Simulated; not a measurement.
# F12Bi2Ag, PBE: a self-consistent calculation at fixed positions

Program: an electronic-structure code (development build), plane waves with its own PAW datasets. The cell is strained, with displaced atoms. It was generated, and needn't be a real material.

## Input

Lengths are in Å, energies in eV and positions fractional. Keys for the starting density, mixing and convergence are left out.

```yaml
crystal:
  lattice:
    - [5.262206, -0.023307, -0.028657]
    - [2.348046, 5.22817, -0.062772]
    - [0.11059, 2.287666, 8.80876]
  atoms:
    - { symbol: F, position: [0.352774, 0.262143, 0.203543] }
    - { symbol: F, position: [0.688192, 0.773542, 0.78152] }
    - { symbol: F, position: [0.127769, 0.790766, 0.271956] }
    - { symbol: F, position: [0.866233, 0.202346, 0.709834] }
    - { symbol: F, position: [0.688136, 0.780648, 0.135764] }
    - { symbol: F, position: [0.284126, 0.244788, 0.865833] }
    - { symbol: F, position: [0.732569, 0.296318, 0.382858] }
    - { symbol: F, position: [0.244882, 0.743411, 0.629365] }
    - { symbol: Bi, position: [0.75919, 0.976389, 0.238557] }
    - { symbol: Bi, position: [0.313586, 0.951972, 0.791733] }
    - { symbol: F, position: [0.681392, 0.801869, 0.410634] }
    - { symbol: F, position: [0.317614, 0.217006, 0.590577] }
    - { symbol: F, position: [0.766864, 0.307169, 0.041791] }
    - { symbol: F, position: [0.186358, 0.775979, 0.962085] }
    - { symbol: Ag, position: [0.505521, 0.443457, 0.489477] }
kpoints:
  mp_grid: { grid: [4, 4, 2], shift: [0.5, 0.0, 0.0] }
magnetization:
  spin_polarized: false
scf:
  occupations: { method: fermi_dirac, width: 0.0288 }
  lower_state_search: "off"
hamiltonian:
  pseudopotentials: { kind: paw }
  xc: pbe
basis:
  ecutwfc: 420
```

## Result

- Free energy: -42068.7130 eV per cell, -2804.5809 eV per atom (its zero depends on the PAW datasets)
- Energy extrapolated to zero smearing: -42068.7036 eV per cell
- Valence electrons: 133
- k-points at the start of the run: 16
- Spin: not polarised

Electrons near each atom are the smooth valence density's integral over a sphere (radii in Å: F 0.96, Bi 1.40, Ag 1.40). The spheres may overlap, only waves up to 11 Å⁻¹ are summed, and the values aren't ionic charges.

| Atom | Electrons |
|---|---|
| F 1 | 6.63 |
| F 2 | 6.75 |
| F 3 | 6.82 |
| F 4 | 6.61 |
| F 5 | 6.85 |
| F 6 | 6.71 |
| F 7 | 6.96 |
| F 8 | 6.63 |
| Bi 9 | 14.18 |
| Bi 10 | 13.46 |
| F 11 | 6.82 |
| F 12 | 6.72 |
| F 13 | 6.54 |
| F 14 | 6.68 |
| Ag 15 | 18.91 |

Long-wave Fourier components of the smooth valence density, as its integral over the cell times exp(-iG·r), in electrons:

| h k l | d, Å | Re | Im |
|---|---|---|---|
| 0 0 1 | 8.831 | -11.5 | -1.27 |
| 0 1 0 | 5.083 | 12.2 | -0.58 |
| 0 1 1 | 4.954 | 18.2 | 9.56 |
| 1 0 0 | 4.788 | -23.1 | 2.42 |
| 1 1 0 | 4.553 | 12.4 | 6.55 |
| 0 0 2 | 4.415 | -11.7 | 2.80 |
| 1 0 -1 | 4.388 | -10.5 | -2.71 |
| 1 1 1 | 4.273 | 11.7 | -8.67 |
| 1 0 1 | 4.050 | 41.5 | -3.43 |
| 0 1 -1 | 4.006 | 12.5 | 3.83 |
| 1 1 -1 | 3.854 | -38.5 | -4.77 |
| 0 1 2 | 3.823 | -36.8 | -9.10 |
| 1 0 -2 | 3.412 | -11.5 | 1.40 |
| 1 1 2 | 3.391 | 24.5 | -0.13 |

This state isn't known to be the ground state.
